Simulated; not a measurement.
# Pd4F8, r2SCAN: a self-consistent calculation at fixed positions

Program: an electronic-structure code (development build), plane waves with its own PAW datasets. The cell is a slab in vacuum. It was generated, and needn't be a real material.

## Input

Lengths are in Å, energies in eV and positions fractional. Keys for the starting density, mixing and convergence are left out.

```yaml
crystal:
  lattice:
    - [3.366674, 0.0, 0.0]
    - [0.207192, -4.945468, 0.0]
    - [0.0, 0.0, 25.83915853]
  atoms:
    - { symbol: Pd, position: [0.998141, 0.038651, 0.47850889] }
    - { symbol: Pd, position: [0.992376, 0.06903, 0.67104192] }
    - { symbol: Pd, position: [0.509654, 0.507328, 0.38533074] }
    - { symbol: Pd, position: [0.498847, 0.551035, 0.57518426] }
    - { symbol: F, position: [0.02052, 0.329309, 0.35176967] }
    - { symbol: F, position: [0.988132, 0.349304, 0.53895581] }
    - { symbol: F, position: [0.508303, 0.802501, 0.32895808] }
    - { symbol: F, position: [0.479325, 0.85935, 0.51453166] }
    - { symbol: F, position: [0.004773, 0.720073, 0.42166917] }
    - { symbol: F, position: [0.985142, 0.752316, 0.61231183] }
    - { symbol: F, position: [0.504142, 0.215017, 0.44402727] }
    - { symbol: F, position: [0.496566, 0.23274, 0.63258602] }
kpoints:
  mp_grid: { grid: [5, 4, 1], shift: [0.0, 0.0, 0.0] }
magnetization:
  spin_polarized: false
scf:
  occupations: { method: fermi_dirac }
  lower_state_search: "off"
hamiltonian:
  pseudopotentials: { kind: paw }
  xc: r2scan
efield:
  axis: 3
  dipole_correction: true
basis:
  ecutwfc: 500
```

## Result

- Free energy: -34409.6433 eV per cell, -2867.4703 eV per atom (its zero depends on the PAW datasets)
- Energy extrapolated to zero smearing: -34409.4924 eV per cell
- Valence electrons: 128
- k-points at the start of the run: 11
- Spin: not polarised

Electrons near each atom are the smooth valence density's integral over a sphere (radii in Å: Pd 1.40, F 0.96). The spheres may overlap, only waves up to 11 Å⁻¹ are summed, and the values aren't ionic charges.

| Atom | Electrons |
|---|---|
| Pd 1 | 17.13 |
| Pd 2 | 17.01 |
| Pd 3 | 17.00 |
| Pd 4 | 16.99 |
| F 5 | 6.62 |
| F 6 | 6.68 |
| F 7 | 6.54 |
| F 8 | 6.70 |
| F 9 | 6.67 |
| F 10 | 6.68 |
| F 11 | 6.72 |
| F 12 | 6.70 |

Long-wave Fourier components of the smooth valence density, as the integral over the cell of the density times exp(-iG·r), in electrons:

| h k l | d, Å | Re | Im |
|---|---|---|---|
| 0 0 1 | 25.839 | -99.4 | 4.18 |
| 0 0 2 | 12.920 | 36.3 | -2.50 |
| 0 0 3 | 8.613 | 14.8 | -3.27 |
| 0 0 4 | 6.460 | -25.9 | 5.96 |
| 0 0 5 | 5.168 | 6.98 | -2.08 |
| 0 1 0 | 4.946 | -0.45 | -4.15 |
| 0 1 1 | 4.857 | 8.91 | 16.1 |
| 0 1 -1 | 4.857 | -3.96 | -11.9 |
| 0 1 2 | 4.619 | -6.58 | -9.81 |
| 0 1 -2 | 4.619 | 0.75 | 13.2 |
| 0 0 6 | 4.306 | 11.5 | -3.74 |
| 0 1 3 | 4.289 | -13.9 | -10.4 |
| 0 1 -3 | 4.289 | -0.45 | 5.27 |
| 0 1 4 | 3.927 | 40.6 | 26.8 |

This state isn't known to be the ground state.
